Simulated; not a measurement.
# Rb2PbCl6, Hartree-Fock: a self-consistent calculation at fixed positions

Program: an electronic-structure code (development build), plane waves with its own PAW datasets. The cell is strained, with displaced atoms. It was generated, and needn't be a real material.

## Input

Lengths are in Å, energies in eV and positions fractional. Keys for the starting density, mixing and convergence are left out.

```yaml
crystal:
  lattice:
    - [-0.000879, 5.008678, 5.010418]
    - [5.009195, -0.000848, 5.010387]
    - [5.009943, 5.009396, -0.001596]
  atoms:
    - { symbol: Rb, position: [0.25433, 0.260778, 0.23892] }
    - { symbol: Rb, position: [0.751648, 0.762013, 0.742092] }
    - { symbol: Pb, position: [0.988718, 0.997748, 0.992632] }
    - { symbol: Cl, position: [0.743649, 0.267587, 0.226472] }
    - { symbol: Cl, position: [0.257634, 0.758612, 0.228851] }
    - { symbol: Cl, position: [0.250122, 0.766084, 0.740029] }
    - { symbol: Cl, position: [0.745628, 0.221222, 0.763312] }
    - { symbol: Cl, position: [0.246976, 0.234625, 0.75904] }
    - { symbol: Cl, position: [0.761163, 0.75543, 0.240454] }
kpoints:
  mp_grid: { grid: [2, 2, 2], shift: [0, 0, 0] }
magnetization:
  spin_polarized: false
scf:
  occupations: { method: fermi_dirac }
hamiltonian:
  pseudopotentials: { kind: paw }
  xc: hf
basis:
  ecutwfc: 420
```

## Result

The hybrid ran on the mesh above. Its free energy and density were then corrected to a 3×3×3 mesh, by adding the change that a PBE run showed between the two meshes.

- Free energy: -24627.7334 eV per cell, -2736.4148 eV per atom (its zero depends on the PAW datasets)
- Valence electrons: 74
- k-points at the start of the run: 8
- Spin: not polarised

Electrons near each atom are the smooth valence density's integral over a sphere (radii in Å: Rb 1.40, Pb 1.40, Cl 1.28). The spheres may overlap, only waves up to 11 Å⁻¹ are summed, and the values aren't ionic charges.

| Atom | Electrons |
|---|---|
| Rb 1 | 7.44 |
| Rb 2 | 7.44 |
| Pb 3 | 11.98 |
| Cl 4 | 6.28 |
| Cl 5 | 6.28 |
| Cl 6 | 6.31 |
| Cl 7 | 6.33 |
| Cl 8 | 6.29 |
| Cl 9 | 6.33 |

Long-wave Fourier components of the smooth valence density, as the integral over the cell of the density times exp(-iG·r), in electrons:

| h k l | d, Å | Re | Im |
|---|---|---|---|
| 0 0 1 | 5.787 | 13.8 | 0.59 |
| 1 0 0 | 5.785 | 10.9 | 0.69 |
| 0 1 0 | 5.785 | 13.4 | 0.26 |
| 1 1 1 | 5.784 | 11.8 | 1.32 |
| 1 1 0 | 5.011 | 8.60 | 1.63 |
| 0 1 1 | 5.010 | 8.58 | 2.14 |
| 1 0 1 | 5.010 | 8.52 | 1.67 |
| 1 0 -1 | 3.544 | 9.70 | 0.12 |
| 0 1 -1 | 3.543 | 9.82 | -3.97 |
| 1 -1 0 | 3.542 | 9.79 | 0.08 |
| 1 2 1 | 3.542 | 9.53 | 1.84 |
| 1 1 2 | 3.542 | 9.77 | -0.07 |
| 2 1 1 | 3.542 | 9.59 | 1.14 |
| 1 1 -1 | 3.022 | 8.12 | 0.30 |

This state isn't known to be the ground state.
